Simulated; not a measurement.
# Rh4O8Mg2, r2SCAN: a self-consistent calculation at fixed positions

Program: an electronic-structure code (development build), plane waves with its own PAW datasets. The cell is strained, with displaced atoms. It was generated, and needn't be a real material.

## Input

Lengths are in Å, energies in eV and positions fractional. Keys for the starting density, mixing and convergence are left out.

```yaml
crystal:
  lattice:
    - [0.032818, 4.174312, 4.162722]
    - [4.171303, 0.013133, 4.182407]
    - [4.142616, 4.165309, 0.041821]
  atoms:
    - { symbol: Rh, position: [0.607741, 0.618058, 0.642152] }
    - { symbol: Rh, position: [0.136074, 0.615122, 0.646501] }
    - { symbol: Rh, position: [0.625868, 0.624673, 0.072265] }
    - { symbol: Rh, position: [0.651406, 0.111229, 0.61919] }
    - { symbol: O, position: [0.407248, 0.360121, 0.355226] }
    - { symbol: O, position: [0.410086, 0.854208, 0.871156] }
    - { symbol: O, position: [0.346754, 0.391649, 0.88492] }
    - { symbol: O, position: [0.856582, 0.377436, 0.9027] }
    - { symbol: O, position: [0.859781, 0.359731, 0.374397] }
    - { symbol: O, position: [0.839352, 0.870179, 0.913104] }
    - { symbol: O, position: [0.379641, 0.850651, 0.367437] }
    - { symbol: O, position: [0.884666, 0.866813, 0.36871] }
    - { symbol: Mg, position: [0.041648, 0.963223, 0.007101] }
    - { symbol: Mg, position: [0.237978, 0.235332, 0.265209] }
kpoints:
  mp_grid: { grid: [4, 4, 4], shift: [0.5, 0.5, 0.5] }
magnetization:
  spin_polarized: false
scf:
  occupations: { method: fermi_dirac }
  lower_state_search: "off"
hamiltonian:
  pseudopotentials: { kind: paw }
  xc: r2scan
basis:
  ecutwfc: 500
```

## Result

- Free energy: -34056.2658 eV per cell, -2432.5904 eV per atom (its zero depends on the PAW datasets)
- Energy extrapolated to zero smearing: -34056.2467 eV per cell
- Valence electrons: 136
- k-points at the start of the run: 32
- Spin: not polarised

Electrons near each atom are the smooth valence density's integral over a sphere (radii in Å: Rh 1.40, O 0.95, Mg 1.40). The spheres may overlap, only waves up to 11 Å⁻¹ are summed, and the values aren't ionic charges.

| Atom | Electrons |
|---|---|
| Rh 1 | 16.60 |
| Rh 2 | 16.65 |
| Rh 3 | 17.79 |
| Rh 4 | 16.72 |
| O 5 | 5.73 |
| O 6 | 6.04 |
| O 7 | 5.83 |
| O 8 | 5.88 |
| O 9 | 5.80 |
| O 10 | 5.77 |
| O 11 | 5.76 |
| O 12 | 5.76 |
| Mg 13 | 10.81 |
| Mg 14 | 10.80 |

Long-wave Fourier components of the smooth valence density, as the integral over the cell of the density times exp(-iG·r), in electrons:

| h k l | d, Å | Re | Im |
|---|---|---|---|
| 1 1 1 | 4.828 | -12.1 | -14.1 |
| 0 1 0 | 4.808 | -12.0 | 14.0 |
| 1 0 0 | 4.777 | -13.0 | 11.4 |
| 0 0 1 | 4.763 | -4.87 | 13.6 |
| 1 0 1 | 4.163 | -2.91 | -2.97 |
| 1 1 0 | 4.151 | 3.75 | -1.40 |
| 0 1 1 | 4.140 | -9.47 | 0.64 |
| 1 2 1 | 2.954 | 13.5 | 3.24 |
| 2 1 1 | 2.947 | 13.6 | 1.76 |
| 1 1 2 | 2.937 | 15.8 | -8.83 |
| 1 -1 0 | 2.934 | 13.6 | 3.21 |
| 0 1 -1 | 2.932 | 13.9 | 10.6 |
| 1 0 -1 | 2.910 | 13.3 | 4.14 |
| 2 2 1 | 2.518 | 17.2 | -21.6 |

This state isn't known to be the ground state.
